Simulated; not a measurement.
# CrO6H6, r2SCAN: a self-consistent calculation at fixed positions

Program: an electronic-structure code (development build), plane waves with its own PAW datasets. The system is an isolated atom, molecule or cluster in a periodic box.

## Input

Lengths are in Å, energies in eV and positions fractional. Keys for the starting density, mixing and convergence are left out.

```yaml
crystal:
  lattice:
    - [14.518275, 0.0, 0.0]
    - [0.0, 14.518275, 0.0]
    - [0.0, 0.0, 14.518275]
  atoms:
    - { symbol: Cr, position: [0.5, 0.5, 0.5] }
    - { symbol: O, position: [0.646550748, 0.5, 0.5] }
    - { symbol: H, position: [0.674791017, 0.5, 0.56061326] }
    - { symbol: O, position: [0.5, 0.646550748, 0.5] }
    - { symbol: H, position: [0.5, 0.674791017, 0.56061326] }
    - { symbol: O, position: [0.353449252, 0.5, 0.5] }
    - { symbol: H, position: [0.325208983, 0.5, 0.56061326] }
    - { symbol: O, position: [0.5, 0.353449252, 0.5] }
    - { symbol: H, position: [0.5, 0.325208983, 0.56061326] }
    - { symbol: O, position: [0.5, 0.5, 0.646550748] }
    - { symbol: H, position: [0.5, 0.56061326, 0.674791017] }
    - { symbol: O, position: [0.5, 0.5, 0.353449252] }
    - { symbol: H, position: [0.5, 0.56061326, 0.325208983] }
kpoints:
  mp_grid: { grid: [1, 1, 1], shift: [0.0, 0.0, 0.0] }
magnetization:
  spin_polarized: false
scf:
  occupations: { method: fermi_dirac }
  lower_state_search: "off"
hamiltonian:
  pseudopotentials: { kind: paw }
  xc: r2scan
basis:
  ecutwfc: 500
```

## Result

- Free energy: -6880.7570 eV per cell, -529.2890 eV per atom (its zero depends on the PAW datasets)
- Energy extrapolated to zero smearing: -6880.6403 eV per cell
- Valence electrons: 56
- k-points at the start of the run: 1
- Spin: not polarised

Electrons near each atom are the smooth valence density's integral over a sphere (radii in Å: Cr 1.40, O 0.95, H 0.66). The spheres may overlap, only waves up to 11 Å⁻¹ are summed, and the values aren't ionic charges.

| Atom | Electrons |
|---|---|
| Cr 1 | 12.94 |
| O 2 | 5.67 |
| H 3 | 1.04 |
| O 4 | 5.68 |
| H 5 | 1.04 |
| O 6 | 5.67 |
| H 7 | 1.04 |
| O 8 | 5.66 |
| H 9 | 1.03 |
| O 10 | 5.69 |
| H 11 | 1.04 |
| O 12 | 5.65 |
| H 13 | 1.03 |

Long-wave Fourier components of the smooth valence density, as its integral over the cell times exp(-iG·r), in electrons:

| h k l | d, Å | Re | Im |
|---|---|---|---|
| 0 0 1 | 14.518 | -49.1 | 1.10 |
| 0 1 0 | 14.518 | -49.2 | 0.55 |
| 1 0 0 | 14.518 | -49.3 | 0.00 |
| 0 1 1 | 10.266 | 42.6 | -1.13 |
| 0 1 -1 | 10.266 | 42.6 | 0.54 |
| 1 0 1 | 10.266 | 42.6 | -0.84 |
| 1 0 -1 | 10.266 | 42.6 | 0.84 |
| 1 1 0 | 10.266 | 42.7 | -0.54 |
| 1 -1 0 | 10.266 | 42.7 | 0.54 |
| 1 1 1 | 8.382 | -36.4 | 0.87 |
| 1 1 -1 | 8.382 | -36.4 | -0.29 |
| 1 -1 1 | 8.382 | -36.4 | 0.29 |
| 1 -1 -1 | 8.382 | -36.4 | -0.87 |
| 0 0 2 | 7.259 | 34.3 | -1.89 |

This state isn't known to be the ground state.
